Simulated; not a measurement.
# PbVO3, r2SCANh: a self-consistent calculation at fixed positions

Program: an electronic-structure code (development build), plane waves with its own PAW datasets. The cell is strained, with displaced atoms. It was generated, and needn't be a real material.

## Input

Lengths are in Å, energies in eV and positions fractional. Keys for the starting density, mixing and convergence are left out.

```yaml
crystal:
  lattice:
    - [3.708104, 0.001512, -0.032489]
    - [0.001512, 3.744832, 0.008477]
    - [-0.040092, 0.010461, 4.651749]
  atoms:
    - { symbol: Pb, position: [0.989201, 0.003022, 0.997181] }
    - { symbol: V, position: [0.503336, 0.500118, 0.565484] }
    - { symbol: O, position: [0.49852, 0.503035, 0.209917] }
    - { symbol: O, position: [0.501401, 0.005797, 0.69038] }
    - { symbol: O, position: [0.997045, 0.491253, 0.689696] }
kpoints:
  mp_grid: { grid: [4, 3, 3], shift: [0, 0, 0] }
magnetization:
  spin_polarized: false
scf:
  occupations: { method: fermi_dirac }
hamiltonian:
  pseudopotentials: { kind: paw }
  xc: r2scanh
basis:
  ecutwfc: 500
```

## Result

The hybrid ran on the mesh above. Its free energy and density were then corrected to a 5×5×4 mesh, by adding the change that an r2SCAN run showed between the two meshes.

- Free energy: -16543.3597 eV per cell, -3308.6719 eV per atom (its zero depends on the PAW datasets)
- Valence electrons: 45
- k-points at the start of the run: 19
- Spin: not polarised

Electrons near each atom are the smooth valence density's integral over a sphere (radii in Å: Pb 1.40, V 1.40, O 0.95). The spheres may overlap, only waves up to 11 Å⁻¹ are summed, and the values aren't ionic charges.

| Atom | Electrons |
|---|---|
| Pb 1 | 11.96 |
| V 2 | 13.65 |
| O 3 | 5.75 |
| O 4 | 5.79 |
| O 5 | 5.79 |

Long-wave Fourier components of the smooth valence density, as the integral over the cell of the density times exp(-iG·r), in electrons:

| h k l | d, Å | Re | Im |
|---|---|---|---|
| 0 0 1 | 4.651 | -1.84 | 9.07 |
| 0 1 0 | 3.745 | -5.25 | -0.53 |
| 1 0 0 | 3.708 | -5.28 | 0.88 |
| 1 0 -1 | 2.924 | 13.8 | -0.88 |
| 0 1 1 | 2.923 | 14.1 | 1.22 |
| 0 1 -1 | 2.910 | 13.1 | -1.14 |
| 1 0 1 | 2.875 | 13.1 | 1.41 |
| 1 1 0 | 2.636 | 9.72 | 0.00 |
| 1 -1 0 | 2.634 | 9.68 | 0.54 |
| 0 0 2 | 2.326 | 1.49 | -11.6 |
| 1 -1 -1 | 2.307 | 2.81 | 8.25 |
| 1 1 -1 | 2.302 | 2.81 | 8.04 |
| 1 1 1 | 2.284 | 2.99 | -7.12 |
| 1 -1 1 | 2.277 | 2.96 | -6.93 |

This state isn't known to be the ground state.
